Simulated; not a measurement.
# Co4As4, HSE06: a self-consistent calculation at fixed positions

Program: an electronic-structure code (development build), plane waves with its own PAW datasets. The cell is strained, with displaced atoms. It was generated, and needn't be a real material.

## Input

Lengths are in Å, energies in eV and positions fractional. Keys for the starting density, mixing and convergence are left out.

```yaml
crystal:
  lattice:
    - [5.342135, -0.153594, 0.027831]
    - [-0.170501, 5.876428, 0.020946]
    - [0.018367, 0.012452, 3.589998]
  atoms:
    - { symbol: Co, position: [0.996742, 0.213743, 0.319887] }
    - { symbol: Co, position: [0.010919, 0.792835, 0.807994] }
    - { symbol: Co, position: [0.532581, 0.311958, 0.289408] }
    - { symbol: Co, position: [0.465575, 0.719664, 0.782797] }
    - { symbol: As, position: [0.226986, 0.612072, 0.306221] }
    - { symbol: As, position: [0.83256, 0.402901, 0.77023] }
    - { symbol: As, position: [0.716754, 0.924517, 0.300997] }
    - { symbol: As, position: [0.271085, 0.102784, 0.719729] }
kpoints:
  mp_grid: { grid: [2, 2, 3], shift: [0, 0, 0] }
magnetization:
  spin_polarized: false
scf:
  occupations: { method: cold, width: 0.1915 }
hamiltonian:
  pseudopotentials: { kind: paw }
  xc: hse06
basis:
  ecutwfc: 420
```

## Result

The hybrid ran on the mesh above. Its free energy and density were then corrected to a 4×3×5 mesh, by adding the change that a PBE run showed between the two meshes.

- Free energy: -39924.1447 eV per cell, -4990.5181 eV per atom (its zero depends on the PAW datasets)
- Valence electrons: 128
- k-points at the start of the run: 8
- Spin: not polarised

Electrons near each atom are the smooth valence density's integral over a sphere (radii in Å: Co 1.39, As 1.40). The spheres may overlap, only waves up to 11 Å⁻¹ are summed, and the values aren't ionic charges.

| Atom | Electrons |
|---|---|
| Co 1 | 17.51 |
| Co 2 | 17.12 |
| Co 3 | 16.91 |
| Co 4 | 17.07 |
| As 5 | 14.39 |
| As 6 | 14.38 |
| As 7 | 14.29 |
| As 8 | 14.36 |

Long-wave Fourier components of the smooth valence density, as the integral over the cell of the density times exp(-iG·r), in electrons:

| h k l | d, Å | Re | Im |
|---|---|---|---|
| 0 1 0 | 5.869 | 0.22 | -0.21 |
| 1 0 0 | 5.335 | 4.50 | -2.64 |
| 1 -1 0 | 4.066 | -2.60 | 4.08 |
| 1 1 0 | 3.839 | 13.4 | -2.60 |
| 0 0 1 | 3.590 | -9.60 | 1.52 |
| 0 1 1 | 3.073 | -26.4 | 13.2 |
| 0 1 -1 | 3.052 | 22.2 | 10.6 |
| 1 0 1 | 2.993 | 8.01 | 6.15 |
| 1 0 -1 | 2.964 | -6.70 | -2.78 |
| 0 2 0 | 2.934 | -29.2 | 3.07 |
| 1 -1 1 | 2.695 | 23.4 | -9.89 |
| 1 -1 -1 | 2.687 | -25.7 | -5.72 |
| 2 0 0 | 2.668 | 14.4 | 3.17 |
| 1 1 1 | 2.639 | 29.6 | -5.87 |

This state isn't known to be the ground state. Spin polarisation was switched off, and a magnetic state may lie much lower.
